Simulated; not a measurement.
# Cl2O4H4Nd2, PBE: a self-consistent calculation at fixed positions

Program: an electronic-structure code (development build), plane waves with its own PAW datasets. The cell is strained, with displaced atoms. It was generated, and needn't be a real material.

## Input

Lengths are in Å, energies in eV and positions fractional. Keys for the starting density, mixing and convergence are left out.

```yaml
crystal:
  lattice:
    - [6.221941, 0.004736, 0.004681]
    - [0.002955, 3.818596, 0.042311]
    - [-2.684029, 0.066402, 6.191708]
  atoms:
    - { symbol: Cl, position: [0.250653, 0.730809, 0.436713] }
    - { symbol: Cl, position: [0.750855, 0.253931, 0.554564] }
    - { symbol: O, position: [0.55435, 0.755964, 0.152529] }
    - { symbol: O, position: [0.433567, 0.278799, 0.841655] }
    - { symbol: H, position: [0.718498, 0.749528, 0.294096] }
    - { symbol: H, position: [0.285591, 0.258379, 0.697096] }
    - { symbol: Nd, position: [0.329884, 0.226552, 0.142404] }
    - { symbol: Nd, position: [0.68537, 0.742512, 0.87065] }
    - { symbol: O, position: [0.098778, 0.752137, 0.915825] }
    - { symbol: O, position: [0.872301, 0.277622, 0.078968] }
    - { symbol: H, position: [0.110683, 0.749579, 0.782917] }
    - { symbol: H, position: [0.862198, 0.268581, 0.23164] }
kpoints:
  mp_grid: { grid: [3, 5, 3], shift: [0.5, 0.0, 0.0] }
magnetization:
  spin_polarized: false
scf:
  occupations: { method: fermi_dirac }
  lower_state_search: "off"
hamiltonian:
  pseudopotentials: { kind: paw }
  xc: pbe
basis:
  ecutwfc: 420
```

## Result

- Free energy: -19164.0573 eV per cell, -1597.0048 eV per atom (its zero depends on the PAW datasets)
- Energy extrapolated to zero smearing: -19163.4357 eV per cell
- Valence electrons: 70
- k-points at the start of the run: 23
- Spin: not polarised

Electrons near each atom are the smooth valence density's integral over a sphere (radii in Å: Cl 1.28, O 0.95, H 0.66, Nd 1.40). The spheres may overlap, only waves up to 11 Å⁻¹ are summed, and the values aren't ionic charges.

| Atom | Electrons |
|---|---|
| Cl 1 | 6.26 |
| Cl 2 | 6.25 |
| O 3 | 5.81 |
| O 4 | 5.82 |
| H 5 | 0.79 |
| H 6 | 0.87 |
| Nd 7 | 11.52 |
| Nd 8 | 11.55 |
| O 9 | 5.89 |
| O 10 | 5.79 |
| H 11 | 1.16 |
| H 12 | 0.85 |

Long-wave Fourier components of the smooth valence density, as the integral over the cell of the density times exp(-iG·r), in electrons:

| h k l | d, Å | Re | Im |
|---|---|---|---|
| 0 0 1 | 6.193 | 19.6 | -0.64 |
| 1 0 0 | 5.710 | -10.7 | 0.90 |
| 1 0 -1 | 5.401 | 4.79 | -0.15 |
| 0 1 0 | 3.818 | -1.48 | 0.22 |
| 1 0 1 | 3.553 | -8.64 | 2.25 |
| 1 0 -2 | 3.332 | 6.79 | 0.50 |
| 0 1 1 | 3.283 | -4.96 | -0.46 |
| 0 1 -1 | 3.218 | 4.68 | 2.15 |
| 1 1 0 | 3.189 | -2.89 | 0.00 |
| 1 -1 0 | 3.159 | 2.25 | -2.10 |
| 1 -1 -1 | 3.132 | 4.86 | -4.17 |
| 1 1 -1 | 3.103 | -3.74 | -1.83 |
| 2 0 -1 | 3.103 | -1.29 | 0.17 |
| 0 0 2 | 3.096 | 3.16 | 0.59 |

This state isn't known to be the ground state. Spin polarisation was switched off, and a magnetic state may lie much lower.
